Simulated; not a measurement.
# Li3LaBi2, PBE: a self-consistent calculation at fixed positions

Program: an electronic-structure code (development build), plane waves with its own PAW datasets. The cell is strained, with displaced atoms. It was generated, and needn't be a real material.

## Input

Lengths are in Å, energies in eV and positions fractional. Keys for the starting density, mixing and convergence are left out.

```yaml
crystal:
  lattice:
    - [4.697629, 0.014495, -0.103507]
    - [-2.336261, 4.15378, 0.049168]
    - [-0.166085, -0.004791, 7.711839]
  atoms:
    - { symbol: Li, position: [0.32813, 0.682059, 0.641363] }
    - { symbol: Li, position: [0.649042, 0.330342, 0.34958] }
    - { symbol: Li, position: [0.997909, 0.970574, 0.483257] }
    - { symbol: La, position: [0.995852, 0.004014, 0.01087] }
    - { symbol: Bi, position: [0.316521, 0.662522, 0.262621] }
    - { symbol: Bi, position: [0.660445, 0.331713, 0.752013] }
kpoints:
  mp_grid: { grid: [5, 4, 3], shift: [0.5, 0.5, 0.0] }
magnetization:
  spin_polarized: false
scf:
  occupations: { method: gaussian, width: 0.1143 }
  lower_state_search: "off"
hamiltonian:
  pseudopotentials: { kind: paw }
  xc: pbe
basis:
  ecutwfc: 420
```

## Result

- Free energy: -31661.6708 eV per cell, -5276.9451 eV per atom (its zero depends on the PAW datasets)
- Energy extrapolated to zero smearing: -31661.6708 eV per cell
- Valence electrons: 50
- k-points at the start of the run: 30
- Spin: not polarised

Electrons near each atom are the smooth valence density's integral over a sphere (radii in Å: Li 1.40, La 1.40, Bi 1.40). The spheres may overlap, only waves up to 11 Å⁻¹ are summed, and the values aren't ionic charges.

| Atom | Electrons |
|---|---|
| Li 1 | 2.68 |
| Li 2 | 2.70 |
| Li 3 | 2.48 |
| La 4 | 8.14 |
| Bi 5 | 13.03 |
| Bi 6 | 12.98 |

Long-wave Fourier components of the smooth valence density, as its integral over the cell times exp(-iG·r), in electrons:

| h k l | d, Å | Re | Im |
|---|---|---|---|
| 0 0 1 | 7.706 | 2.29 | -0.92 |
| 0 1 0 | 4.161 | -4.45 | 0.13 |
| 1 0 0 | 4.099 | -3.98 | -0.70 |
| 1 -1 0 | 4.078 | -5.01 | -0.90 |
| 0 0 2 | 3.853 | -13.4 | 1.45 |
| 1 0 -1 | 3.678 | 19.1 | 2.68 |
| 0 1 -1 | 3.663 | -8.91 | -1.25 |
| 1 -1 -1 | 3.661 | -8.58 | -0.08 |
| 0 1 1 | 3.660 | 18.4 | -1.53 |
| 1 0 1 | 3.563 | -9.10 | -0.48 |
| 1 -1 1 | 3.550 | 17.9 | -0.01 |
| 1 0 -2 | 2.863 | 14.9 | 1.33 |
| 1 -1 -2 | 2.854 | 11.2 | 1.12 |
| 0 1 -2 | 2.829 | 10.9 | 1.52 |

This state isn't known to be the ground state.
